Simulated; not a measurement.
# Na3H3Ca5Se5, a composed functional: a self-consistent calculation at fixed positions

Program: an electronic-structure code (development build), plane waves with its own PAW datasets. The cell is a stack of two films. It was generated, and needn't be a real material.

## Input

Lengths are in Å, energies in eV and positions fractional. Keys for the starting density, mixing and convergence are left out.

```yaml
crystal:
  lattice:
    - [3.700614, 0.011607, -0.01276]
    - [1.840255, -3.37781, -0.035802]
    - [-0.092643, 0.246663, 28.33871]
  atoms:
    - { symbol: Na, position: [0.773112, 0.308999, 0.020028] }
    - { symbol: Na, position: [0.247639, 0.593428, 0.102295] }
    - { symbol: Na, position: [0.45937, 0.957617, 0.19589] }
    - { symbol: H, position: [0.468401, 0.959162, 0.055549] }
    - { symbol: H, position: [0.847692, 0.297244, 0.145777] }
    - { symbol: H, position: [0.082854, 0.662067, 0.233951] }
    - { symbol: Ca, position: [0.768399, 0.216939, 0.356253] }
    - { symbol: Ca, position: [0.131463, 0.575731, 0.509678] }
    - { symbol: Ca, position: [0.423185, 0.981892, 0.665468] }
    - { symbol: Ca, position: [0.733228, 0.326392, 0.802664] }
    - { symbol: Ca, position: [0.133718, 0.632779, 0.944901] }
    - { symbol: Se, position: [0.040424, 0.673283, 0.278332] }
    - { symbol: Se, position: [0.468971, 0.881282, 0.445954] }
    - { symbol: Se, position: [0.776084, 0.243021, 0.576908] }
    - { symbol: Se, position: [0.15012, 0.610087, 0.734323] }
    - { symbol: Se, position: [0.405437, 0.967998, 0.875818] }
kpoints:
  mp_grid: { grid: [6, 5, 1], shift: [0.0, 0.5, 0.0] }
magnetization:
  spin_polarized: false
scf:
  occupations: { method: fermi_dirac, width: 0.0946 }
  lower_state_search: "off"
hamiltonian:
  pseudopotentials: { kind: paw }
  xc: { exchange: { pbe: 0.74, b88: 0.26 }, correlation: pbesol }
basis:
  ecutwfc: 420
```

## Result

- Free energy: -41025.8456 eV per cell, -2564.1154 eV per atom (its zero depends on the PAW datasets)
- Energy extrapolated to zero smearing: -41025.7850 eV per cell
- Valence electrons: 160
- k-points at the start of the run: 16
- Spin: not polarised

Electrons near each atom are the smooth valence density's integral over a sphere (radii in Å: Na 1.40, H 0.66, Ca 1.40, Se 1.40). The spheres may overlap, only waves up to 11 Å⁻¹ are summed, and the values aren't ionic charges.

| Atom | Electrons |
|---|---|
| Na 1 | 8.40 |
| Na 2 | 8.25 |
| Na 3 | 8.22 |
| H 4 | 0.61 |
| H 5 | 0.60 |
| H 6 | 0.94 |
| Ca 7 | 8.35 |
| Ca 8 | 8.53 |
| Ca 9 | 8.39 |
| Ca 10 | 8.48 |
| Ca 11 | 8.49 |
| Se 12 | 15.46 |
| Se 13 | 15.06 |
| Se 14 | 15.03 |
| Se 15 | 15.18 |
| Se 16 | 15.13 |

Long-wave Fourier components of the smooth valence density, as its integral over the cell times exp(-iG·r), in electrons:

| h k l | d, Å | Re | Im |
|---|---|---|---|
| 0 0 1 | 28.335 | -10.0 | 10.5 |
| 0 0 2 | 14.168 | -2.53 | 8.97 |
| 0 0 3 | 9.445 | -5.97 | 5.64 |
| 0 0 4 | 7.084 | 10.1 | -2.13 |
| 0 0 5 | 5.667 | -12.4 | -4.34 |
| 0 0 6 | 4.723 | -16.5 | -2.55 |
| 0 0 7 | 4.048 | 22.1 | -13.7 |
| 0 0 8 | 3.542 | -2.20 | 7.80 |
| 0 1 0 | 3.383 | -0.23 | 12.2 |
| 0 1 -1 | 3.366 | -16.5 | 2.59 |
| 0 1 1 | 3.352 | 4.54 | 1.26 |
| 0 1 -2 | 3.304 | 12.4 | -22.9 |
| 0 1 2 | 3.278 | -5.93 | -2.34 |
| 1 0 0 | 3.255 | -3.65 | -10.9 |

This state isn't known to be the ground state.
